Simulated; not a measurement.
# Y8Sb8Ni8, BLYP +U: a self-consistent calculation at fixed positions

Program: an electronic-structure code (development build), plane waves with its own PAW datasets. The cell is a slab in vacuum. It was generated, and needn't be a real material.

## Input

Lengths are in Å, energies in eV and positions fractional. Keys for the starting density, mixing and convergence are left out.

```yaml
crystal:
  lattice:
    - [4.494977, 0.0, 0.0]
    - [0.080008, -4.615001, 0.0]
    - [0.0, 0.0, 41.71352881]
  atoms:
    - { symbol: "Y", position: [0.07615, 0.887752, 0.24676409] }
    - { symbol: "Y", position: [0.61289, 0.362521, 0.32419864] }
    - { symbol: "Y", position: [0.084036, 0.968929, 0.39690373] }
    - { symbol: "Y", position: [0.552525, 0.437286, 0.47600398] }
    - { symbol: "Y", position: [0.995771, 0.894078, 0.548759] }
    - { symbol: "Y", position: [0.479649, 0.448656, 0.6347259] }
    - { symbol: "Y", position: [0.068905, 0.975923, 0.71227341] }
    - { symbol: "Y", position: [0.434325, 0.529854, 0.79241156] }
    - { symbol: Sb, position: [0.645084, 0.406653, 0.24363731] }
    - { symbol: Sb, position: [0.164711, 0.894647, 0.31637186] }
    - { symbol: Sb, position: [0.56743, 0.410197, 0.40237069] }
    - { symbol: Sb, position: [0.025405, 0.88477, 0.47440048] }
    - { symbol: Sb, position: [0.493504, 0.443739, 0.55913959] }
    - { symbol: Sb, position: [0.025398, 0.986062, 0.63254288] }
    - { symbol: Sb, position: [0.469931, 0.493836, 0.70992586] }
    - { symbol: Sb, position: [0.910844, 0.947581, 0.79622918] }
    - { symbol: Ni, position: [0.593348, 0.869921, 0.20377082] }
    - { symbol: Ni, position: [0.105207, 0.43599, 0.27984252] }
    - { symbol: Ni, position: [0.563816, 0.972193, 0.36173805] }
    - { symbol: Ni, position: [0.067029, 0.448309, 0.44595576] }
    - { symbol: Ni, position: [0.521343, 0.981824, 0.5152975] }
    - { symbol: Ni, position: [0.993169, 0.45583, 0.59439367] }
    - { symbol: Ni, position: [0.478986, 0.940019, 0.66424372] }
    - { symbol: Ni, position: [0.941971, 0.519491, 0.75508415] }
kpoints:
  mp_grid: { grid: [4, 4, 1], shift: [0.0, 0.0, 0.0] }
magnetization:
  spin_polarized: false
scf:
  occupations: { method: fermi_dirac }
  lower_state_search: "off"
hamiltonian:
  pseudopotentials: { kind: paw }
  xc: blyp
  hubbard:
    projectors: all-electron-ortho-atomic
    sites: [{ species: Ni, l: d, u_eff: 5.08 }]
efield:
  axis: 3
  dipole_correction: true
basis:
  ecutwfc: 420
```

## Result

- Free energy: -129683.3540 eV per cell, -5403.4731 eV per atom (its zero depends on the PAW datasets)
- Energy extrapolated to zero smearing: -129683.2889 eV per cell
- Valence electrons: 352
- k-points at the start of the run: 10
- Spin: not polarised

Electrons near each atom are the smooth valence density's integral over a sphere (radii in Å: Y 1.40, Sb 1.40, Ni 1.38). The spheres may overlap, only waves up to 11 Å⁻¹ are summed, and the values aren't ionic charges.

| Atom | Electrons |
|---|---|
| Y 1 | 8.97 |
| Y 2 | 8.95 |
| Y 3 | 8.93 |
| Y 4 | 9.04 |
| Y 5 | 8.93 |
| Y 6 | 9.02 |
| Y 7 | 8.87 |
| Y 8 | 8.85 |
| Sb 9 | 13.23 |
| Sb 10 | 13.33 |
| Sb 11 | 13.29 |
| Sb 12 | 13.34 |
| Sb 13 | 13.26 |
| Sb 14 | 13.30 |
| Sb 15 | 13.28 |
| Sb 16 | 13.24 |
| Ni 17 | 17.36 |
| Ni 18 | 17.89 |
| Ni 19 | 17.91 |
| Ni 20 | 17.97 |
| Ni 21 | 17.76 |
| Ni 22 | 17.79 |
| Ni 23 | 17.93 |
| Ni 24 | 17.69 |

Eigenvalues of the Hubbard occupation matrices (for one spin):

- Ni 17 3d: 0.89 0.93 0.94 0.94 0.95
- Ni 18 3d: 0.90 0.91 0.91 0.93 0.94
- Ni 19 3d: 0.91 0.91 0.92 0.92 0.93
- Ni 20 3d: 0.90 0.91 0.92 0.93 0.93
- Ni 21 3d: 0.91 0.91 0.92 0.93 0.93
- Ni 22 3d: 0.90 0.91 0.91 0.93 0.94
- Ni 23 3d: 0.91 0.91 0.92 0.93 0.93
- Ni 24 3d: 0.90 0.91 0.92 0.93 0.94

Long-wave Fourier components of the smooth valence density, as its integral over the cell times exp(-iG·r), in electrons:

| h k l | d, Å | Re | Im |
|---|---|---|---|
| 0 0 1 | 41.714 | -166 | -0.01 |
| 0 0 2 | 20.857 | -59.5 | 1.04 |
| 0 0 3 | 13.905 | 17.4 | 4.83 |
| 0 0 4 | 10.428 | 43.2 | -3.27 |
| 0 0 5 | 8.343 | 16.3 | -12.8 |
| 0 0 6 | 6.952 | -15.9 | 15.2 |
| 0 0 7 | 5.959 | -29.6 | -0.30 |
| 0 0 8 | 5.214 | 2.68 | -2.37 |
| 0 0 9 | 4.635 | 17.1 | -6.28 |
| 0 1 0 | 4.615 | -5.06 | 13.4 |
| 0 1 1 | 4.587 | -4.75 | -5.13 |
| 0 1 -1 | 4.587 | 7.39 | 18.3 |
| 0 1 2 | 4.506 | 15.3 | -15.8 |
| 0 1 -2 | 4.506 | -1.35 | -11.9 |

This state isn't known to be the ground state.
